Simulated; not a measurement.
# Al2LuSn2, r2SCAN: a self-consistent calculation at fixed positions

Program: an electronic-structure code (development build), plane waves with its own PAW datasets. The cell is a known structure type with other elements put in, at an estimated volume, with no exact symmetry. It was generated, and needn't be a real material.

## Input

Lengths are in Å, energies in eV and positions fractional. Keys for the starting density, mixing and convergence are left out.

```yaml
crystal:
  lattice:
    - [4.40394432, 0.01684243, 0.00435718]
    - [-2.18738679, 3.8068303, 0.00461134]
    - [0.00692815, 0.01246804, 7.04986288]
  atoms:
    - { symbol: Al, position: [0.360785, 0.660141, 0.65431] }
    - { symbol: Al, position: [0.726004, 0.377311, 0.357756] }
    - { symbol: Lu, position: [0.015509, 0.003611, 0.992633] }
    - { symbol: Sn, position: [0.324073, 0.689352, 0.263458] }
    - { symbol: Sn, position: [0.650789, 0.323512, 0.79217] }
kpoints:
  mp_grid: { grid: [5, 5, 3], shift: [0.5, 0.5, 0.5] }
magnetization:
  spin_polarized: false
scf:
  occupations: { method: cold, width: 0.0364 }
  lower_state_search: "off"
hamiltonian:
  pseudopotentials: { kind: paw }
  xc: r2scan
basis:
  ecutwfc: 500
```

## Result

- Free energy: -27901.7145 eV per cell, -5580.3429 eV per atom (its zero depends on the PAW datasets)
- Energy extrapolated to zero smearing: -27901.7144 eV per cell
- Valence electrons: 59
- k-points at the start of the run: 38
- Spin: not polarised

Electrons near each atom are the smooth valence density's integral over a sphere (radii in Å: Al 1.40, Lu 1.40, Sn 1.40). The spheres may overlap, only waves up to 11 Å⁻¹ are summed, and the values aren't ionic charges.

| Atom | Electrons |
|---|---|
| Al 1 | 1.99 |
| Al 2 | 2.08 |
| Lu 3 | 22.88 |
| Sn 4 | 12.58 |
| Sn 5 | 12.59 |

Long-wave Fourier components of the smooth valence density, as its integral over the cell times exp(-iG·r), in electrons:

| h k l | d, Å | Re | Im |
|---|---|---|---|
| 0 0 1 | 7.050 | 22.5 | 0.77 |
| 1 0 0 | 3.827 | 8.30 | -2.46 |
| 0 1 0 | 3.815 | 10.0 | 0.01 |
| 1 -1 0 | 3.802 | 7.28 | -2.67 |
| 0 0 2 | 3.525 | 0.83 | 8.09 |
| 1 0 1 | 3.368 | 3.44 | 0.18 |
| 0 1 1 | 3.360 | 33.2 | -2.85 |
| 1 0 -1 | 3.358 | 31.3 | 1.20 |
| 0 1 -1 | 3.350 | 2.73 | -3.66 |
| 1 -1 -1 | 3.346 | 4.50 | -6.95 |
| 1 -1 1 | 3.346 | 31.3 | -1.12 |
| 1 0 2 | 2.597 | 20.3 | -1.33 |
| 0 1 2 | 2.594 | 23.4 | -2.04 |
| 1 0 -2 | 2.588 | 24.1 | 0.87 |

This state isn't known to be the ground state.
